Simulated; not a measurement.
# Pb4Li6I2, RPBE with spin-orbit coupling: a self-consistent calculation at fixed positions

Program: an electronic-structure code (development build), plane waves with its own PAW datasets. The cell is a known structure type with other elements put in, then strained and with its atoms displaced. It was generated, and needn't be a real material.

## Input

Lengths are in Å, energies in eV and positions fractional. Keys for the starting density, mixing and convergence are left out.

```yaml
crystal:
  lattice:
    - [4.236202, 4.551191, -0.176766]
    - [4.187658, -4.508321, -0.003611]
    - [1.469428, 0.144048, -7.075052]
  atoms:
    - { symbol: Pb, position: [0.133962, 0.871701, 0.997902] }
    - { symbol: Pb, position: [0.862828, 0.139793, 0.499523] }
    - { symbol: Pb, position: [0.650503, 0.359888, 0.925203] }
    - { symbol: Pb, position: [0.358969, 0.651306, 0.430181] }
    - { symbol: Li, position: [0.185649, 0.096318, 0.676032] }
    - { symbol: Li, position: [0.109967, 0.188352, 0.17907] }
    - { symbol: Li, position: [0.041111, 0.453212, 0.953304] }
    - { symbol: Li, position: [0.449075, 0.039459, 0.461912] }
    - { symbol: Li, position: [0.42588, 0.344491, 0.24544] }
    - { symbol: Li, position: [0.355105, 0.427653, 0.73206] }
    - { symbol: I, position: [0.627827, 0.868816, 0.941762] }
    - { symbol: I, position: [0.874201, 0.61391, 0.450006] }
kpoints:
  mp_grid: { grid: [3, 3, 3], shift: [0.0, 0.0, 0.0] }
magnetization:
  noncollinear: true
  spin_orbit: true
scf:
  occupations: { method: fermi_dirac }
hamiltonian:
  pseudopotentials: { kind: paw_fr }
  xc: rpbe
basis:
  ecutwfc: 420
```

## Result

- Free energy: -64119.3118 eV per cell, -5343.2760 eV per atom (its zero depends on the PAW datasets)
- Energy extrapolated to zero smearing: -64119.2322 eV per cell
- Valence electrons: 108
- k-points at the start of the run: 14
- Spin: spinor wavefunctions, with every site's spin moment under 0.01 μB

Electrons near each atom are the smooth valence density's integral over a sphere (radii in Å: Pb 1.40, Li 1.40, I 1.40). The spheres may overlap, only waves up to 11 Å⁻¹ are summed, and the values aren't ionic charges.

| Atom | Electrons |
|---|---|
| Pb 1 | 12.13 |
| Pb 2 | 12.15 |
| Pb 3 | 12.17 |
| Pb 4 | 12.19 |
| Li 5 | 2.86 |
| Li 6 | 2.90 |
| Li 7 | 2.80 |
| Li 8 | 2.86 |
| Li 9 | 2.94 |
| Li 10 | 2.92 |
| I 11 | 15.12 |
| I 12 | 15.13 |

Long-wave Fourier components of the smooth valence density, as its integral over the cell times exp(-iG·r), in electrons:

| h k l | d, Å | Re | Im |
|---|---|---|---|
| 0 0 1 | 7.038 | -0.73 | 1.31 |
| 1 0 0 | 6.088 | 0.45 | 13.0 |
| 0 1 0 | 6.076 | -0.40 | 12.0 |
| 1 0 1 | 5.116 | -19.3 | -5.53 |
| 0 1 1 | 4.956 | 19.0 | 6.27 |
| 1 -1 0 | 4.527 | -3.90 | -0.42 |
| 0 1 -1 | 4.310 | 8.56 | -3.67 |
| 1 0 -1 | 4.221 | -5.64 | 4.62 |
| 1 1 0 | 4.106 | 9.32 | -3.12 |
| 1 1 1 | 3.953 | -0.16 | 0.38 |
| 1 -1 1 | 3.876 | 1.59 | -8.78 |
| 1 -1 -1 | 3.743 | 2.83 | -9.05 |
| 0 0 2 | 3.519 | 42.9 | 26.6 |
| 1 0 2 | 3.337 | -5.70 | 5.76 |

This state isn't known to be the ground state.
